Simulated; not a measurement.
# CoSnEr3, PBE: a self-consistent calculation at fixed positions

Program: an electronic-structure code (development build), plane waves with its own PAW datasets. The cell is a known structure type with other elements put in, then strained and with its atoms displaced. It was generated, and needn't be a real material.

## Input

Lengths are in Å, energies in eV and positions fractional. Keys for the starting density, mixing and convergence are left out.

```yaml
crystal:
  lattice:
    - [5.222153, -0.023822, 0.004938]
    - [-0.023822, 5.030865, 0.001605]
    - [0.004938, 0.001605, 5.171588]
  atoms:
    - { symbol: Co, position: [0.481987, 0.505074, 0.50536] }
    - { symbol: Sn, position: [0.991013, 0.973562, 0.983457] }
    - { symbol: Er, position: [0.000135, 0.512635, 0.504808] }
    - { symbol: Er, position: [0.492211, 0.005824, 0.514909] }
    - { symbol: Er, position: [0.500431, 0.529383, 0.985766] }
kpoints:
  mp_grid: { grid: [4, 4, 4], shift: [0.0, 0.5, 0.0] }
magnetization:
  spin_polarized: false
scf:
  occupations: { method: fermi_dirac }
  lower_state_search: "off"
hamiltonian:
  pseudopotentials: { kind: paw }
  xc: pbe
basis:
  ecutwfc: 420
```

## Result

- Free energy: -47409.8601 eV per cell, -9481.9720 eV per atom (its zero depends on the PAW datasets)
- Energy extrapolated to zero smearing: -47409.0464 eV per cell
- Valence electrons: 97
- k-points at the start of the run: 32
- Spin: not polarised

Electrons near each atom are the smooth valence density's integral over a sphere (radii in Å: Co 1.39, Sn 1.40, Er 1.40). The spheres may overlap, only waves up to 11 Å⁻¹ are summed, and the values aren't ionic charges.

| Atom | Electrons |
|---|---|
| Co 1 | 17.02 |
| Sn 2 | 12.17 |
| Er 3 | 20.07 |
| Er 4 | 20.13 |
| Er 5 | 20.08 |

Long-wave Fourier components of the smooth valence density, as its integral over the cell times exp(-iG·r), in electrons:

| h k l | d, Å | Re | Im |
|---|---|---|---|
| 1 0 0 | 5.222 | -22.5 | -1.98 |
| 0 0 1 | 5.172 | -22.6 | 5.70 |
| 0 1 0 | 5.031 | -22.2 | 6.56 |
| 1 0 1 | 3.678 | 7.13 | 1.00 |
| 1 0 -1 | 3.671 | 6.98 | 4.94 |
| 1 -1 0 | 3.640 | 6.81 | 1.25 |
| 0 1 1 | 3.607 | 6.86 | 3.46 |
| 1 1 0 | 3.606 | 6.61 | 1.30 |
| 0 1 -1 | 3.605 | 7.72 | 3.27 |
| 1 -1 1 | 2.978 | 38.4 | 3.02 |
| 1 -1 -1 | 2.975 | 38.5 | 1.52 |
| 1 1 1 | 2.961 | 38.1 | -2.19 |
| 1 1 -1 | 2.956 | 38.0 | -3.64 |
| 2 0 0 | 2.611 | 58.0 | 4.63 |

This state isn't known to be the ground state.
